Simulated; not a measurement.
# Cl2Rh2N2H10, r2SCAN: a self-consistent calculation at fixed positions

Program: an electronic-structure code (development build), plane waves with its own PAW datasets. The cell is a slab in vacuum. It was generated, and needn't be a real material.

## Input

Lengths are in Å, energies in eV and positions fractional. Keys for the starting density, mixing and convergence are left out.

```yaml
crystal:
  lattice:
    - [8.535441, 0.0, 0.0]
    - [0.084577, 4.548615, 0.0]
    - [0.0, 0.0, 15.760561]
  atoms:
    - { symbol: Cl, position: [0.166007, 0.762853, 0.251427] }
    - { symbol: Cl, position: [0.652064, 0.363399, 0.048049] }
    - { symbol: Rh, position: [0.983782, 0.949572, 0.189397] }
    - { symbol: Rh, position: [0.472195, 0.182272, 0.109442] }
    - { symbol: "N", position: [0.044513, 0.145778, 0.121683] }
    - { symbol: "N", position: [0.551194, 0.974841, 0.178534] }
    - { symbol: H, position: [0.918279, 0.074691, 0.242165] }
    - { symbol: H, position: [0.410533, 0.062009, 0.058808] }
    - { symbol: H, position: [0.918538, 0.744047, 0.159913] }
    - { symbol: H, position: [0.406378, 0.377932, 0.143519] }
    - { symbol: H, position: [0.954669, 0.258178, 0.083699] }
    - { symbol: H, position: [0.461398, 0.894193, 0.213993] }
    - { symbol: H, position: [0.107234, 0.048096, 0.071079] }
    - { symbol: H, position: [0.622425, 0.103358, 0.228462] }
    - { symbol: H, position: [0.121169, 0.332993, 0.147054] }
    - { symbol: H, position: [0.624107, 0.809651, 0.149632] }
kpoints:
  mp_grid: { grid: [2, 4, 1], shift: [0.0, 0.0, 0.0] }
magnetization:
  spin_polarized: false
scf:
  occupations: { method: fermi_dirac }
  lower_state_search: "off"
hamiltonian:
  pseudopotentials: { kind: paw }
  xc: r2scan
basis:
  ecutwfc: 500
```

## Result

- Free energy: -15902.2935 eV per cell, -993.8933 eV per atom (its zero depends on the PAW datasets)
- Energy extrapolated to zero smearing: -15902.2407 eV per cell
- Valence electrons: 68
- k-points at the start of the run: 6
- Spin: not polarised

Electrons near each atom are the smooth valence density's integral over a sphere (radii in Å: Cl 1.28, Rh 1.40, N 1.02, H 0.66). The spheres may overlap, only waves up to 11 Å⁻¹ are summed, and the values aren't ionic charges.

| Atom | Electrons |
|---|---|
| Cl 1 | 6.56 |
| Cl 2 | 6.57 |
| Rh 3 | 18.94 |
| Rh 4 | 18.69 |
| N 5 | 6.29 |
| N 6 | 5.98 |
| H 7 | 1.37 |
| H 8 | 1.51 |
| H 9 | 1.23 |
| H 10 | 1.28 |
| H 11 | 0.85 |
| H 12 | 0.95 |
| H 13 | 0.89 |
| H 14 | 0.73 |
| H 15 | 0.73 |
| H 16 | 0.85 |

Long-wave Fourier components of the smooth valence density, as its integral over the cell times exp(-iG·r), in electrons:

| h k l | d, Å | Re | Im |
|---|---|---|---|
| 0 0 1 | 15.761 | 36.5 | -50.1 |
| 1 0 0 | 8.534 | -0.15 | -1.25 |
| 0 0 2 | 7.880 | -14.2 | -44.4 |
| 1 0 1 | 7.504 | -11.3 | -3.22 |
| 1 0 -1 | 7.504 | -4.74 | 8.34 |
| 1 0 2 | 5.790 | -15.1 | 10.1 |
| 1 0 -2 | 5.790 | -16.6 | 0.26 |
| 0 0 3 | 5.253 | -27.0 | -9.01 |
| 0 1 0 | 4.549 | 25.0 | -11.0 |
| 1 0 3 | 4.474 | -3.82 | 19.0 |
| 1 0 -3 | 4.474 | -8.66 | -16.3 |
| 0 1 1 | 4.370 | 8.26 | -36.9 |
| 0 1 -1 | 4.370 | 12.9 | 7.39 |
| 2 0 0 | 4.267 | 30.5 | -5.32 |

This state isn't known to be the ground state.
